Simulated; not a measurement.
# Pt6In2, r2SCAN: a self-consistent calculation at fixed positions

Program: an electronic-structure code (development build), plane waves with its own PAW datasets. The cell is strained, with displaced atoms. It was generated, and needn't be a real material.

## Input

Lengths are in Å, energies in eV and positions fractional. Keys for the starting density, mixing and convergence are left out.

```yaml
crystal:
  lattice:
    - [7.930091, 0.25563, -0.001775]
    - [0.127815, 4.02555, -0.063804]
    - [-0.000887, -0.063804, 4.070055]
  atoms:
    - { symbol: Pt, position: [0.245135, 0.505843, 0.983387] }
    - { symbol: Pt, position: [0.771701, 0.470289, 0.997984] }
    - { symbol: Pt, position: [0.98857, 0.518806, 0.490955] }
    - { symbol: Pt, position: [0.510891, 0.441031, 0.5629] }
    - { symbol: Pt, position: [0.214806, 0.980794, 0.517902] }
    - { symbol: Pt, position: [0.730901, 0.054372, 0.549741] }
    - { symbol: In, position: [0.00729, 0.97043, 0.986996] }
    - { symbol: In, position: [0.470344, 0.038803, 0.980166] }
kpoints:
  mp_grid: { grid: [3, 5, 5], shift: [0.0, 0.5, 0.5] }
magnetization:
  spin_polarized: false
scf:
  occupations: { method: gaussian, width: 0.0471 }
  lower_state_search: "off"
hamiltonian:
  pseudopotentials: { kind: paw }
  xc: r2scan
basis:
  ecutwfc: 500
```

## Result

- Free energy: -86444.1180 eV per cell, -10805.5147 eV per atom (its zero depends on the PAW datasets)
- Energy extrapolated to zero smearing: -86444.1139 eV per cell
- Valence electrons: 134
- k-points at the start of the run: 38
- Spin: not polarised

Electrons near each atom are the smooth valence density's integral over a sphere (radii in Å: Pt 1.40, In 1.40). The spheres may overlap, only waves up to 11 Å⁻¹ are summed, and the values aren't ionic charges.

| Atom | Electrons |
|---|---|
| Pt 1 | 17.20 |
| Pt 2 | 17.18 |
| Pt 3 | 17.17 |
| Pt 4 | 17.36 |
| Pt 5 | 17.18 |
| Pt 6 | 17.36 |
| In 7 | 11.84 |
| In 8 | 11.78 |

Long-wave Fourier components of the smooth valence density, as its integral over the cell times exp(-iG·r), in electrons:

| h k l | d, Å | Re | Im |
|---|---|---|---|
| 1 0 0 | 7.918 | 4.63 | -0.26 |
| 0 0 1 | 4.069 | -6.70 | 13.7 |
| 0 1 0 | 4.018 | -8.37 | -8.72 |
| 2 0 0 | 3.959 | -7.01 | -3.49 |
| 1 1 0 | 3.679 | 7.19 | 6.63 |
| 1 0 1 | 3.620 | -1.34 | -9.46 |
| 1 0 -1 | 3.617 | 1.38 | 2.62 |
| 1 -1 0 | 3.494 | -9.38 | -13.7 |
| 2 1 0 | 2.915 | -4.60 | -6.37 |
| 0 1 -1 | 2.905 | -9.61 | 1.08 |
| 2 0 1 | 2.839 | -5.61 | 10.2 |
| 2 0 -1 | 2.836 | -8.93 | 11.2 |
| 0 1 1 | 2.815 | -4.23 | 3.60 |
| 1 1 -1 | 2.768 | 0.43 | -6.82 |

This state isn't known to be the ground state.
